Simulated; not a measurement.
# SeN2BOC2H7, PBEsol: a self-consistent calculation at fixed positions

Program: an electronic-structure code (development build), plane waves with its own PAW datasets. The system is an isolated atom, molecule or cluster in a periodic box.

## Input

Lengths are in Å, energies in eV and positions fractional. Keys for the starting density, mixing and convergence are left out.

```yaml
crystal:
  lattice:
    - [13.095407, 0.0, 0.0]
    - [0.0, 11.846408, 0.0]
    - [0.0, 0.0, 11.223972]
  atoms:
    - { symbol: Se, position: [0.309136667, 0.609934567, 0.531028659] }
    - { symbol: "N", position: [0.406134307, 0.610986366, 0.408742898] }
    - { symbol: B, position: [0.434597527, 0.482473339, 0.395587622] }
    - { symbol: O, position: [0.536688745, 0.473260872, 0.360680735] }
    - { symbol: C, position: [0.615452121, 0.478181984, 0.464846509] }
    - { symbol: "N", position: [0.328985921, 0.445977583, 0.584154834] }
    - { symbol: C, position: [0.378045562, 0.394140169, 0.48034596] }
    - { symbol: H, position: [0.45812904, 0.658270223, 0.443998875] }
    - { symbol: H, position: [0.690863333, 0.460929517, 0.417930732] }
    - { symbol: H, position: [0.595009353, 0.568956007, 0.493925843] }
    - { symbol: H, position: [0.594441346, 0.409403093, 0.527431181] }
    - { symbol: H, position: [0.382134868, 0.459817114, 0.639319265] }
    - { symbol: H, position: [0.328307707, 0.344741281, 0.426535296] }
    - { symbol: H, position: [0.439177256, 0.341729777, 0.511316779] }
kpoints:
  mp_grid: { grid: [1, 1, 1], shift: [0.0, 0.0, 0.0] }
magnetization:
  spin_polarized: false
scf:
  occupations: { method: fermi_dirac }
  lower_state_search: "off"
hamiltonian:
  pseudopotentials: { kind: paw }
  xc: pbesol
basis:
  ecutwfc: 420
```

## Result

- Free energy: -7496.0339 eV per cell, -535.4310 eV per atom (its zero depends on the PAW datasets)
- Energy extrapolated to zero smearing: -7496.0339 eV per cell
- Valence electrons: 50
- k-points at the start of the run: 1
- Spin: not polarised

Electrons near each atom are the smooth valence density's integral over a sphere (radii in Å: Se 1.40, N 1.02, B 1.15, O 0.95, C 1.06, H 0.66). The spheres may overlap, only waves up to 11 Å⁻¹ are summed, and the values aren't ionic charges.

| Atom | Electrons |
|---|---|
| Se 1 | 15.22 |
| N 2 | 5.23 |
| B 3 | 4.01 |
| O 4 | 5.85 |
| C 5 | 4.31 |
| N 6 | 5.25 |
| C 7 | 4.73 |
| H 8 | 1.06 |
| H 9 | 0.81 |
| H 10 | 0.79 |
| H 11 | 0.85 |
| H 12 | 1.12 |
| H 13 | 0.90 |
| H 14 | 0.89 |

Long-wave Fourier components of the smooth valence density, as its integral over the cell times exp(-iG·r), in electrons:

| h k l | d, Å | Re | Im |
|---|---|---|---|
| 1 0 0 | 13.095 | -31.0 | -21.8 |
| 0 1 0 | 11.846 | -40.9 | 5.87 |
| 0 0 1 | 11.224 | -43.0 | -5.09 |
| 1 1 0 | 8.785 | 33.4 | 14.6 |
| 1 -1 0 | 8.785 | 18.3 | 17.4 |
| 1 0 1 | 8.522 | 30.3 | 26.7 |
| 1 0 -1 | 8.522 | 21.3 | 13.1 |
| 0 1 1 | 8.148 | 34.4 | -1.08 |
| 0 1 -1 | 8.148 | 35.4 | -10.5 |
| 1 1 1 | 6.918 | -32.7 | -19.2 |
| 1 1 -1 | 6.918 | -23.9 | -7.10 |
| 1 -1 1 | 6.918 | -18.2 | -22.1 |
| 1 -1 -1 | 6.918 | -10.2 | -9.81 |
| 2 0 0 | 6.548 | -3.29 | 17.6 |

This state isn't known to be the ground state.
